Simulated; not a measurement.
# Tl2Br2, r2SCAN: a self-consistent calculation at fixed positions

Program: an electronic-structure code (development build), plane waves with its own PAW datasets. The cell is strained, with displaced atoms. It was generated, and needn't be a real material.

## Input

Lengths are in Å, energies in eV and positions fractional. Keys for the starting density, mixing and convergence are left out.

```yaml
crystal:
  lattice:
    - [3.986232, 0.008383, -4.012639]
    - [0.005197, 3.925201, -0.003186]
    - [4.161872, 0.002011, 4.188279]
  atoms:
    - { symbol: Tl, position: [0.018832, 0.008297, 0.992517] }
    - { symbol: Tl, position: [0.493133, 0.019949, 0.48445] }
    - { symbol: Br, position: [0.000263, 0.512886, 0.509787] }
    - { symbol: Br, position: [0.484944, 0.505783, 0.984427] }
kpoints:
  mp_grid: { grid: [3, 5, 3], shift: [0.5, 0.5, 0.5] }
magnetization:
  spin_polarized: false
scf:
  occupations: { method: fermi_dirac }
  lower_state_search: "off"
hamiltonian:
  pseudopotentials: { kind: paw }
  xc: r2scan
basis:
  ecutwfc: 500
```

## Result

- Free energy: -28506.7265 eV per cell, -7126.6816 eV per atom (its zero depends on the PAW datasets)
- Energy extrapolated to zero smearing: -28506.7265 eV per cell
- Valence electrons: 40
- k-points at the start of the run: 23
- Spin: not polarised

Electrons near each atom are the smooth valence density's integral over a sphere (radii in Å: Tl 1.40, Br 1.40). The spheres may overlap, only waves up to 11 Å⁻¹ are summed, and the values aren't ionic charges.

| Atom | Electrons |
|---|---|
| Tl 1 | 11.12 |
| Tl 2 | 11.11 |
| Br 3 | 6.06 |
| Br 4 | 6.06 |

Long-wave Fourier components of the smooth valence density, as the integral over the cell of the density times exp(-iG·r), in electrons:

| h k l | d, Å | Re | Im |
|---|---|---|---|
| 0 0 1 | 5.904 | 0.03 | 0.36 |
| 1 0 0 | 5.656 | -0.03 | -2.22 |
| 1 0 -1 | 4.098 | 8.83 | -2.20 |
| 1 0 1 | 4.071 | 8.92 | 0.05 |
| 0 1 0 | 3.925 | 8.79 | -1.04 |
| 0 1 1 | 3.270 | -0.02 | -0.52 |
| 0 1 -1 | 3.268 | 0.18 | 1.31 |
| 1 1 0 | 3.229 | -0.07 | -0.17 |
| 1 -1 0 | 3.220 | 0.07 | -1.55 |
| 0 0 2 | 2.952 | 19.0 | 2.15 |
| 1 1 -1 | 2.837 | 17.9 | -2.71 |
| 1 -1 -1 | 2.832 | 18.1 | 0.18 |
| 1 1 1 | 2.829 | 18.0 | -0.66 |
| 2 0 0 | 2.828 | 17.9 | -0.47 |

This state isn't known to be the ground state.
